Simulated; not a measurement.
# Fe2Se2Cl2, PBE0: a self-consistent calculation at fixed positions

Program: an electronic-structure code (development build), plane waves with its own PAW datasets. The cell is a known structure type with other elements put in, at an estimated volume. It was generated, and needn't be a real material.

## Input

Lengths are in Å, energies in eV and positions fractional. Keys for the starting density, mixing and convergence are left out.

```yaml
crystal:
  lattice:
    - [4.16031399, 0.0, 0.0]
    - [0.0, 3.66107603, 0.0]
    - [0.0, 0.0, 8.48704029]
  atoms:
    - { symbol: Fe, position: [0.0, 0.5, 0.097], spin: 4.0 }
    - { symbol: Fe, position: [0.5, 0.0, 0.903], spin: -4.0 }
    - { symbol: Se, position: [0.0, 0.0, 0.917], spin: 0.0 }
    - { symbol: Se, position: [0.5, 0.5, 0.083], spin: 0.0 }
    - { symbol: Cl, position: [0.0, 0.0, 0.305], spin: 0.0 }
    - { symbol: Cl, position: [0.5, 0.5, 0.695], spin: 0.0 }
kpoints:
  mp_grid: { grid: [4, 5, 2], shift: [0, 0, 0] }
magnetization:
  spin_polarized: true
scf:
  occupations: { method: methfessel_paxton, width: 0.083 }
hamiltonian:
  pseudopotentials: { kind: paw }
  xc: pbe0
basis:
  ecutwfc: 420
```

## Result

- Free energy: -22059.4654 eV per cell, -3676.5776 eV per atom (its zero depends on the PAW datasets)
- Energy extrapolated to zero smearing: -22059.4654 eV per cell
- Valence electrons: 78
- k-points at the start of the run: 18
- Spin: collinear
- Total spin moment of the cell: about -0.1 μB

Electrons near each atom are the smooth valence density's integral over a sphere (radii in Å: Fe 1.40, Se 1.40, Cl 1.28). The spheres may overlap, only waves up to 11 Å⁻¹ are summed, and the values aren't ionic charges. The spin moments are the program's own, from other spheres that don't overlap.

| Atom | Electrons | Spin moment, μB |
|---|---|---|
| Fe 1 | 16.33 | 2.73 |
| Fe 2 | 16.33 | -2.79 |
| Se 3 | 15.79 | -0.03 |
| Se 4 | 15.79 | 0.02 |
| Cl 5 | 6.18 | 0.10 |
| Cl 6 | 6.18 | -0.11 |

Long-wave Fourier components of the smooth valence density, as its integral over the cell times exp(-iG·r), in electrons:

| h k l | d, Å | Re | Im |
|---|---|---|---|
| 0 0 1 | 8.487 | 46.5 | 0.00 |
| 0 0 2 | 4.244 | 14.6 | -0.01 |
| 1 0 1 | 3.736 | 0.00 | -10.6 |
| 1 0 -1 | 3.736 | 0.00 | 10.6 |
| 0 1 1 | 3.362 | -0.01 | 17.6 |
| 0 1 -1 | 3.362 | -0.01 | -17.6 |
| 1 0 2 | 2.971 | 0.00 | 1.70 |
| 1 0 -2 | 2.971 | 0.00 | -1.70 |
| 0 0 3 | 2.829 | 0.23 | -0.01 |
| 0 1 2 | 2.772 | 0.00 | 42.2 |
| 0 1 -2 | 2.772 | 0.00 | -42.2 |
| 1 1 0 | 2.748 | 5.18 | 0.00 |
| 1 -1 0 | 2.748 | 5.18 | 0.00 |
| 1 1 1 | 2.615 | -1.74 | 0.00 |

This state isn't known to be the ground state.
